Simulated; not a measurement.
# Cr6Os2, PBE: a self-consistent calculation at fixed positions

Program: an electronic-structure code (development build), plane waves with its own PAW datasets. The cell matches entry 1525450 of the Crystallography Open Database, at 1.033 times its volume per atom.

## Input

Lengths are in Å, energies in eV and positions fractional. Keys for the starting density, mixing and convergence are left out.

```yaml
crystal:
  lattice:
    - [4.728153, 0.0, 0.0]
    - [0.0, 4.728153, 0.0]
    - [0.0, 0.0, 4.728153]
  atoms:
    - { symbol: Cr, position: [0.25, 0.0, 0.5] }
    - { symbol: Cr, position: [0.5, 0.75, 0.0] }
    - { symbol: Cr, position: [0.75, 0.0, 0.5] }
    - { symbol: Cr, position: [0.5, 0.25, 0.0] }
    - { symbol: Cr, position: [0.0, 0.5, 0.75] }
    - { symbol: Cr, position: [0.0, 0.5, 0.25] }
    - { symbol: Os, position: [0.0, 0.0, 0.0] }
    - { symbol: Os, position: [0.5, 0.5, 0.5] }
kpoints:
  mp_grid: { grid: [4, 4, 4], shift: [0.5, 0.5, 0.5] }
magnetization:
  spin_polarized: false
scf:
  occupations: { method: fermi_dirac }
  lower_state_search: "off"
hamiltonian:
  pseudopotentials: { kind: paw }
  xc: pbe
basis:
  ecutwfc: 420
```

## Result

- Free energy: -43035.3752 eV per cell, -5379.4219 eV per atom (its zero depends on the PAW datasets)
- Energy extrapolated to zero smearing: -43035.2071 eV per cell
- Valence electrons: 116
- k-points at the start of the run: 4
- Spin: not polarised

Electrons near each atom are the smooth valence density's integral over a sphere (radii in Å: Cr 1.40, Os 1.40). The spheres may overlap, only waves up to 11 Å⁻¹ are summed, and the values aren't ionic charges.

| Atom | Electrons |
|---|---|
| Cr 1 | 13.76 |
| Cr 2 | 13.76 |
| Cr 3 | 13.76 |
| Cr 4 | 13.76 |
| Cr 5 | 13.76 |
| Cr 6 | 13.76 |
| Os 7 | 15.05 |
| Os 8 | 15.05 |

Long-wave Fourier components of the smooth valence density, as its integral over the cell times exp(-iG·r), in electrons:

| h k l | d, Å | Re | Im |
|---|---|---|---|
| 0 1 1 | 3.343 | -0.02 | 0.00 |
| 0 1 -1 | 3.343 | -0.02 | 0.00 |
| 1 0 1 | 3.343 | -0.02 | 0.00 |
| 1 0 -1 | 3.343 | -0.02 | 0.00 |
| 1 1 0 | 3.343 | -0.02 | 0.00 |
| 1 -1 0 | 3.343 | -0.02 | 0.00 |
| 0 0 2 | 2.364 | 29.0 | 0.00 |
| 0 2 0 | 2.364 | 29.0 | 0.00 |
| 2 0 0 | 2.364 | 29.0 | 0.00 |
| 0 1 2 | 2.115 | 27.7 | 0.00 |
| 0 1 -2 | 2.115 | 27.7 | 0.00 |
| 0 2 1 | 2.115 | -27.7 | 0.00 |
| 0 2 -1 | 2.115 | -27.7 | 0.00 |
| 1 0 2 | 2.115 | -27.7 | 0.00 |

This state isn't known to be the ground state.
